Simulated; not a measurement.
# Si5BAg4Li6, a composed functional: a self-consistent calculation at fixed positions

Program: an electronic-structure code (development build), plane waves with its own PAW datasets. The cell is a crystal's, with a point defect. It was generated, and needn't be a real material.

## Input

Lengths are in Å, energies in eV and positions fractional. Keys for the starting density, mixing and convergence are left out.

```yaml
crystal:
  lattice:
    - [6.09276, -0.002679, 0.084383]
    - [-0.002679, 6.272762, -0.068519]
    - [0.085902, -0.069753, 6.178332]
  atoms:
    - { symbol: Si, position: [0.218999, 0.243198, 0.22645] }
    - { symbol: Si, position: [0.230033, 0.233462, 0.757076] }
    - { symbol: Si, position: [0.759839, 0.750685, 0.771878] }
    - { symbol: B, position: [0.748024, 0.759641, 0.250525] }
    - { symbol: Ag, position: [0.994608, 0.987208, 0.032522] }
    - { symbol: Ag, position: [0.471152, 0.997793, 0.499327] }
    - { symbol: Ag, position: [0.485826, 0.540285, 0.024717] }
    - { symbol: Ag, position: [0.974981, 0.47749, 0.500437] }
    - { symbol: Li, position: [0.990866, 0.037316, 0.529419] }
    - { symbol: Li, position: [0.546518, 0.982885, 0.005711] }
    - { symbol: Li, position: [0.514567, 0.521721, 0.489395] }
    - { symbol: Li, position: [0.989413, 0.492183, 0.010788] }
    - { symbol: Si, position: [0.268244, 0.781929, 0.206313] }
    - { symbol: Si, position: [0.770211, 0.305016, 0.790857] }
    - { symbol: Li, position: [0.7364, 0.285431, 0.196473] }
    - { symbol: Li, position: [0.228297, 0.710538, 0.7758] }
kpoints:
  mp_grid: { grid: [3, 3, 3], shift: [0.0, 0.5, 0.5] }
magnetization:
  spin_polarized: false
scf:
  occupations: { method: gaussian, width: 0.0209 }
  lower_state_search: "off"
hamiltonian:
  pseudopotentials: { kind: paw }
  xc: { exchange: { b88: 0.73, rpw86: 0.27 }, correlation: pbesol }
basis:
  ecutwfc: 420
```

## Result

- Free energy: -35105.3572 eV per cell, -2194.0848 eV per atom (its zero depends on the PAW datasets)
- Energy extrapolated to zero smearing: -35105.3566 eV per cell
- Valence electrons: 117
- k-points at the start of the run: 14
- Spin: not polarised

Electrons near each atom are the smooth valence density's integral over a sphere (radii in Å: Si 1.40, B 1.15, Ag 1.40, Li 1.40). The spheres may overlap, only waves up to 11 Å⁻¹ are summed, and the values aren't ionic charges.

| Atom | Electrons |
|---|---|
| Si 1 | 3.27 |
| Si 2 | 3.20 |
| Si 3 | 3.23 |
| B 4 | 2.27 |
| Ag 5 | 18.40 |
| Ag 6 | 18.12 |
| Ag 7 | 18.39 |
| Ag 8 | 18.23 |
| Li 9 | 2.89 |
| Li 10 | 3.03 |
| Li 11 | 2.73 |
| Li 12 | 3.16 |
| Si 13 | 3.49 |
| Si 14 | 3.35 |
| Li 15 | 2.96 |
| Li 16 | 2.86 |

Long-wave Fourier components of the smooth valence density, as its integral over the cell times exp(-iG·r), in electrons:

| h k l | d, Å | Re | Im |
|---|---|---|---|
| 0 1 0 | 6.272 | -0.41 | 3.02 |
| 0 0 1 | 6.175 | 3.25 | -5.47 |
| 1 0 0 | 6.091 | 1.51 | -0.40 |
| 0 1 -1 | 4.450 | -0.98 | 8.45 |
| 1 0 1 | 4.398 | -0.07 | 1.09 |
| 1 -1 0 | 4.370 | -0.84 | 2.58 |
| 1 1 0 | 4.369 | 0.39 | -11.1 |
| 0 1 1 | 4.352 | 0.64 | 5.42 |
| 1 0 -1 | 4.278 | 0.04 | -0.60 |
| 1 -1 1 | 3.628 | 46.4 | 1.83 |
| 1 1 1 | 3.574 | 47.2 | 2.22 |
| 1 1 -1 | 3.559 | 48.8 | 11.3 |
| 1 -1 -1 | 3.509 | 44.9 | 11.1 |
| 0 2 0 | 3.136 | 46.5 | 0.07 |

This state isn't known to be the ground state.
